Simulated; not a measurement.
# Cu5S7Ge2, PBE: a self-consistent calculation at fixed positions

Program: an electronic-structure code (development build), plane waves with its own PAW datasets. The cell is a known structure type with other elements put in, at an estimated volume. It was generated, and needn't be a real material.

## Input

Lengths are in Å, energies in eV and positions fractional. Keys for the starting density, mixing and convergence are left out.

```yaml
crystal:
  lattice:
    - [0.0, 5.365169, 0.0]
    - [5.99151, -2.682585, 0.0]
    - [1.195726, 0.0, -8.37543]
  atoms:
    - { symbol: Cu, position: [0.2641, 0.0, 0.5] }
    - { symbol: Cu, position: [0.3998, 0.2876, 0.0737] }
    - { symbol: Cu, position: [0.1122, 0.7124, 0.9263] }
    - { symbol: Cu, position: [0.9795, 0.424, 0.3576] }
    - { symbol: Cu, position: [0.5555, 0.576, 0.6424] }
    - { symbol: S, position: [0.3564, 0.7052, 0.4393] }
    - { symbol: S, position: [0.6512, 0.2948, 0.5607] }
    - { symbol: S, position: [0.5001, 0.0, 0.0] }
    - { symbol: S, position: [0.1066, 0.155, 0.2894] }
    - { symbol: S, position: [0.9516, 0.845, 0.7106] }
    - { symbol: S, position: [0.8043, 0.5544, 0.1398] }
    - { symbol: S, position: [0.2499, 0.4456, 0.8602] }
    - { symbol: Ge, position: [0.7003, 0.8494, 0.2237] }
    - { symbol: Ge, position: [0.8509, 0.1506, 0.7763] }
kpoints:
  mp_grid: { grid: [4, 3, 2], shift: [0.0, 0.0, 0.0] }
magnetization:
  spin_polarized: false
scf:
  occupations: { method: fermi_dirac }
  lower_state_search: "off"
hamiltonian:
  pseudopotentials: { kind: paw }
  xc: pbe
basis:
  ecutwfc: 420
```

## Result

- Free energy: -48034.6793 eV per cell, -3431.0485 eV per atom (its zero depends on the PAW datasets)
- Energy extrapolated to zero smearing: -48034.5977 eV per cell
- Valence electrons: 165
- k-points at the start of the run: 14
- Spin: not polarised

Electrons near each atom are the smooth valence density's integral over a sphere (radii in Å: Cu 1.40, S 1.32, Ge 1.40). The spheres may overlap, only waves up to 11 Å⁻¹ are summed, and the values aren't ionic charges.

| Atom | Electrons |
|---|---|
| Cu 1 | 18.83 |
| Cu 2 | 18.84 |
| Cu 3 | 18.84 |
| Cu 4 | 18.84 |
| Cu 5 | 18.84 |
| S 6 | 5.40 |
| S 7 | 5.40 |
| S 8 | 5.34 |
| S 9 | 5.43 |
| S 10 | 5.43 |
| S 11 | 5.40 |
| S 12 | 5.40 |
| Ge 13 | 12.84 |
| Ge 14 | 12.84 |

Long-wave Fourier components of the smooth valence density, as its integral over the cell times exp(-iG·r), in electrons:

| h k l | d, Å | Re | Im |
|---|---|---|---|
| 0 0 1 | 8.375 | -4.52 | 0.00 |
| 0 1 0 | 5.931 | -8.98 | 0.00 |
| 0 1 1 | 5.199 | -12.7 | 0.00 |
| 1 0 0 | 4.888 | 1.41 | -10.8 |
| 1 -1 0 | 4.888 | 1.41 | -10.8 |
| 0 1 -1 | 4.547 | 6.85 | 0.00 |
| 1 -1 -1 | 4.333 | -0.24 | -7.01 |
| 1 0 1 | 4.333 | -0.24 | -7.01 |
| 0 0 2 | 4.188 | 9.07 | 0.00 |
| 1 0 -1 | 4.119 | 1.08 | 0.28 |
| 1 -1 1 | 4.119 | 1.08 | 0.28 |
| 0 1 2 | 3.674 | 1.13 | 0.00 |
| 1 0 2 | 3.276 | -0.31 | 5.65 |
| 1 -1 -2 | 3.276 | -0.31 | 5.65 |

This state isn't known to be the ground state.
